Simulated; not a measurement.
# Cl6Ga2, PBE: a self-consistent calculation at fixed positions

Program: an electronic-structure code (development build), plane waves with its own PAW datasets. The cell is a crystal's, with a point defect. It was generated, and needn't be a real material.

## Input

Lengths are in Å, energies in eV and positions fractional. Keys for the starting density, mixing and convergence are left out.

```yaml
crystal:
  lattice:
    - [0.134913, 6.862654, 0.082139]
    - [5.779691, -3.313752, -0.122164]
    - [-1.676329, 3.32609, -5.843394]
  atoms:
    - { symbol: Cl, position: [0.729597, 0.010699, 0.012603] }
    - { symbol: Cl, position: [0.274584, 0.005176, 0.006322] }
    - { symbol: Ga, position: [0.302517, 0.169182, 0.576521] }
    - { symbol: Cl, position: [0.695153, 0.820414, 0.445861] }
    - { symbol: Cl, position: [0.17668, 0.553533, 0.196842] }
    - { symbol: Cl, position: [0.822434, 0.466004, 0.819874] }
    - { symbol: Cl, position: [0.346844, 0.923149, 0.227352] }
    - { symbol: Ga, position: [0.650022, 0.084354, 0.772481] }
kpoints:
  mp_grid: { grid: [3, 3, 3], shift: [0.5, 0.5, 0.5] }
magnetization:
  spin_polarized: false
scf:
  occupations: { method: cold, width: 0.1522 }
  lower_state_search: "off"
hamiltonian:
  pseudopotentials: { kind: paw }
  xc: pbe
basis:
  ecutwfc: 420
```

## Result

- Free energy: -14043.2774 eV per cell, -1755.4097 eV per atom (its zero depends on the PAW datasets)
- Energy extrapolated to zero smearing: -14043.2841 eV per cell
- Valence electrons: 68
- k-points at the start of the run: 14
- Spin: not polarised

Electrons near each atom are the smooth valence density's integral over a sphere (radii in Å: Cl 1.28, Ga 1.40). The spheres may overlap, only waves up to 11 Å⁻¹ are summed, and the values aren't ionic charges.

| Atom | Electrons |
|---|---|
| Cl 1 | 6.30 |
| Cl 2 | 6.33 |
| Ga 3 | 11.69 |
| Cl 4 | 6.20 |
| Cl 5 | 6.13 |
| Cl 6 | 6.21 |
| Cl 7 | 6.53 |
| Ga 8 | 12.39 |

Long-wave Fourier components of the smooth valence density, as its integral over the cell times exp(-iG·r), in electrons:

| h k l | d, Å | Re | Im |
|---|---|---|---|
| 0 0 1 | 5.907 | 2.88 | 8.16 |
| 1 0 0 | 5.694 | -12.0 | -0.59 |
| 0 1 0 | 5.627 | 23.0 | -7.67 |
| 1 -1 1 | 5.449 | -10.9 | 0.78 |
| 1 0 1 | 4.989 | -11.5 | 1.08 |
| 1 -1 0 | 4.963 | -12.5 | -2.81 |
| 0 1 -1 | 4.768 | -14.6 | -2.83 |
| 0 1 1 | 3.616 | 15.5 | 8.65 |
| 1 0 -1 | 3.561 | 15.6 | 9.78 |
| 1 -1 2 | 3.449 | 15.7 | -8.88 |
| 1 1 0 | 3.445 | -17.6 | 4.35 |
| 2 -1 1 | 3.429 | 27.3 | -0.01 |
| 1 -2 1 | 3.327 | -16.6 | -3.23 |
| 1 -1 -1 | 3.088 | -16.2 | 6.10 |

This state isn't known to be the ground state.
